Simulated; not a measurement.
# Br3Mo4, a composed functional: a self-consistent calculation at fixed positions

Program: an electronic-structure code (development build), plane waves with its own PAW datasets. The cell is a crystal's, with a point defect. It was generated, and needn't be a real material.

## Input

Lengths are in Å, energies in eV and positions fractional. Keys for the starting density, mixing and convergence are left out.

```yaml
crystal:
  lattice:
    - [4.129273, 0.014316, 0.010766]
    - [0.014316, 4.037781, -0.017848]
    - [0.030438, -0.050462, 11.786287]
  atoms:
    - { symbol: Br, position: [0.277804, 0.223041, 0.156489] }
    - { symbol: Br, position: [0.745939, 0.759866, 0.342009] }
    - { symbol: Br, position: [0.756864, 0.771932, 0.841971] }
    - { symbol: Mo, position: [0.01337, 0.022605, 0.008736] }
    - { symbol: Mo, position: [0.510767, 0.988244, 0.50434] }
    - { symbol: Mo, position: [0.489404, 0.47947, 0.997713] }
    - { symbol: Mo, position: [0.013954, 0.489247, 0.506877] }
kpoints:
  mp_grid: { grid: [4, 5, 2], shift: [0.5, 0.0, 0.5] }
magnetization:
  spin_polarized: false
scf:
  occupations: { method: fermi_dirac }
  lower_state_search: "off"
hamiltonian:
  pseudopotentials: { kind: paw }
  xc: { exchange: rpbe, correlation: pbe }
basis:
  ecutwfc: 420
```

## Result

- Free energy: -28211.5833 eV per cell, -4030.2262 eV per atom (its zero depends on the PAW datasets)
- Energy extrapolated to zero smearing: -28211.4435 eV per cell
- Valence electrons: 77
- k-points at the start of the run: 20
- Spin: not polarised

Electrons near each atom are the smooth valence density's integral over a sphere (radii in Å: Br 1.40, Mo 1.40). The spheres may overlap, only waves up to 11 Å⁻¹ are summed, and the values aren't ionic charges.

| Atom | Electrons |
|---|---|
| Br 1 | 6.54 |
| Br 2 | 6.29 |
| Br 3 | 6.24 |
| Mo 4 | 12.80 |
| Mo 5 | 12.49 |
| Mo 6 | 12.68 |
| Mo 7 | 12.37 |

Long-wave Fourier components of the smooth valence density, as its integral over the cell times exp(-iG·r), in electrons:

| h k l | d, Å | Re | Im |
|---|---|---|---|
| 0 0 1 | 11.786 | 3.64 | -5.07 |
| 0 0 2 | 5.893 | 40.4 | 2.45 |
| 1 0 0 | 4.129 | -0.69 | 2.67 |
| 0 1 0 | 4.038 | 1.53 | 1.61 |
| 0 0 3 | 3.929 | -4.10 | -0.05 |
| 1 0 1 | 3.903 | -3.63 | -3.21 |
| 1 0 -1 | 3.891 | 3.17 | -3.87 |
| 0 1 -1 | 3.830 | 3.84 | -3.84 |
| 0 1 1 | 3.809 | -2.82 | -6.02 |
| 1 0 2 | 3.390 | -9.30 | -3.84 |
| 1 0 -2 | 3.373 | 9.47 | -2.08 |
| 0 1 -2 | 3.344 | 8.71 | -2.96 |
| 0 1 2 | 3.317 | -9.65 | -4.45 |
| 0 0 4 | 2.946 | 24.6 | -5.48 |

This state isn't known to be the ground state.
